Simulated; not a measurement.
# Cu8Sn4S11, a composed functional +U: a self-consistent calculation at fixed positions

Program: an electronic-structure code (development build), plane waves with its own PAW datasets. The cell is a crystal's, with a point defect. It was generated, and needn't be a real material.

## Input

Lengths are in Å, energies in eV and positions fractional. Keys for the starting density, mixing and convergence are left out.

```yaml
crystal:
  lattice:
    - [4.222831, -0.164279, 6.101551]
    - [3.259105, -5.65053, 0.088614]
    - [5.554917, 5.81506, -6.439417]
  atoms:
    - { symbol: Cu, position: [0.089708, 0.858157, 0.018264], spin: 1.0 }
    - { symbol: Cu, position: [0.549466, 0.386033, 0.512662], spin: 1.0 }
    - { symbol: Cu, position: [0.239589, 0.840332, 0.692022], spin: 1.0 }
    - { symbol: Cu, position: [0.74128, 0.355282, 0.186773], spin: 1.0 }
    - { symbol: Cu, position: [0.379278, 0.87876, 0.38029], spin: 1.0 }
    - { symbol: Cu, position: [0.874573, 0.376416, 0.855363], spin: 1.0 }
    - { symbol: Cu, position: [0.43464, 0.378275, 0.884577], spin: 1.0 }
    - { symbol: Cu, position: [0.878451, 0.88271, 0.337548], spin: 1.0 }
    - { symbol: Sn, position: [0.27855, 0.338376, 0.203172], spin: 0.0 }
    - { symbol: Sn, position: [0.741733, 0.860133, 0.700436], spin: 0.0 }
    - { symbol: Sn, position: [0.079528, 0.354046, 0.543793], spin: 0.0 }
    - { symbol: Sn, position: [0.566945, 0.851426, 0.02632], spin: 0.0 }
    - { symbol: S, position: [0.457676, 0.497685, 0.337552], spin: 0.0 }
    - { symbol: S, position: [0.986343, 0.03181, 0.847838], spin: 0.0 }
    - { symbol: S, position: [0.345716, 0.509748, 0.685841], spin: 0.0 }
    - { symbol: S, position: [0.85738, 0.006657, 0.175623], spin: 0.0 }
    - { symbol: S, position: [0.169513, 0.93906, 0.511365], spin: 0.0 }
    - { symbol: S, position: [0.665552, 0.488697, 0.000118], spin: 0.0 }
    - { symbol: S, position: [0.144075, 0.531611, 0.979882], spin: 0.0 }
    - { symbol: S, position: [0.662317, 0.978252, 0.481215], spin: 0.0 }
    - { symbol: S, position: [0.806, 0.46583, 0.658816], spin: 0.0 }
    - { symbol: S, position: [0.449658, 0.986464, 0.838134], spin: 0.0 }
    - { symbol: S, position: [0.975946, 0.478785, 0.317899], spin: 0.0 }
kpoints:
  mp_grid: { grid: [3, 3, 2], shift: [0.5, 0.0, 0.0] }
magnetization:
  spin_polarized: true
scf:
  occupations: { method: methfessel_paxton, width: 0.2113 }
hamiltonian:
  pseudopotentials: { kind: paw }
  xc: { exchange: pbe, correlation: lda }
  hubbard:
    projectors: all-electron-ortho-atomic
    sites: [{ species: Cu, l: d, u_eff: 5.97 }]
basis:
  ecutwfc: 420
```

## Result

- Free energy: -87683.9387 eV per cell, -3812.3452 eV per atom (its zero depends on the PAW datasets)
- Energy extrapolated to zero smearing: -87683.9450 eV per cell
- Valence electrons: 274
- k-points at the start of the run: 10
- Spin: collinear, with every site's spin moment under 0.01 μB

Electrons near each atom are the smooth valence density's integral over a sphere (radii in Å: Cu 1.40, Sn 1.40, S 1.32). The spheres may overlap, only waves up to 11 Å⁻¹ are summed, and the values aren't ionic charges.

| Atom | Electrons |
|---|---|
| Cu 1 | 19.00 |
| Cu 2 | 19.01 |
| Cu 3 | 19.41 |
| Cu 4 | 18.99 |
| Cu 5 | 18.67 |
| Cu 6 | 19.09 |
| Cu 7 | 18.91 |
| Cu 8 | 19.02 |
| Sn 9 | 12.52 |
| Sn 10 | 12.29 |
| Sn 11 | 12.27 |
| Sn 12 | 12.53 |
| S 13 | 6.02 |
| S 14 | 5.56 |
| S 15 | 5.62 |
| S 16 | 5.72 |
| S 17 | 5.68 |
| S 18 | 5.85 |
| S 19 | 5.59 |
| S 20 | 5.44 |
| S 21 | 5.64 |
| S 22 | 5.61 |
| S 23 | 5.46 |

Long-wave Fourier components of the smooth valence density, as its integral over the cell times exp(-iG·r), in electrons:

| h k l | d, Å | Re | Im |
|---|---|---|---|
| 0 0 1 | 9.902 | 0.94 | 4.00 |
| 1 0 0 | 6.955 | -6.01 | 3.89 |
| 1 0 -1 | 6.175 | -2.18 | 9.11 |
| 0 1 0 | 6.101 | -7.10 | 2.57 |
| 0 1 -1 | 5.645 | -7.62 | 2.53 |
| 1 1 -1 | 5.400 | -5.21 | 0.07 |
| 1 1 0 | 5.390 | 37.9 | -1.51 |
| 1 0 1 | 5.306 | 24.7 | 5.92 |
| 0 0 2 | 4.951 | 3.40 | 19.9 |
| 0 1 1 | 4.836 | -10.8 | -15.5 |
| 1 0 -2 | 4.378 | -12.5 | -4.96 |
| 1 1 -2 | 4.281 | 8.48 | 7.64 |
| 1 1 1 | 4.266 | 16.4 | 5.32 |
| 0 1 -2 | 4.215 | -2.96 | -1.38 |

This state isn't known to be the ground state.
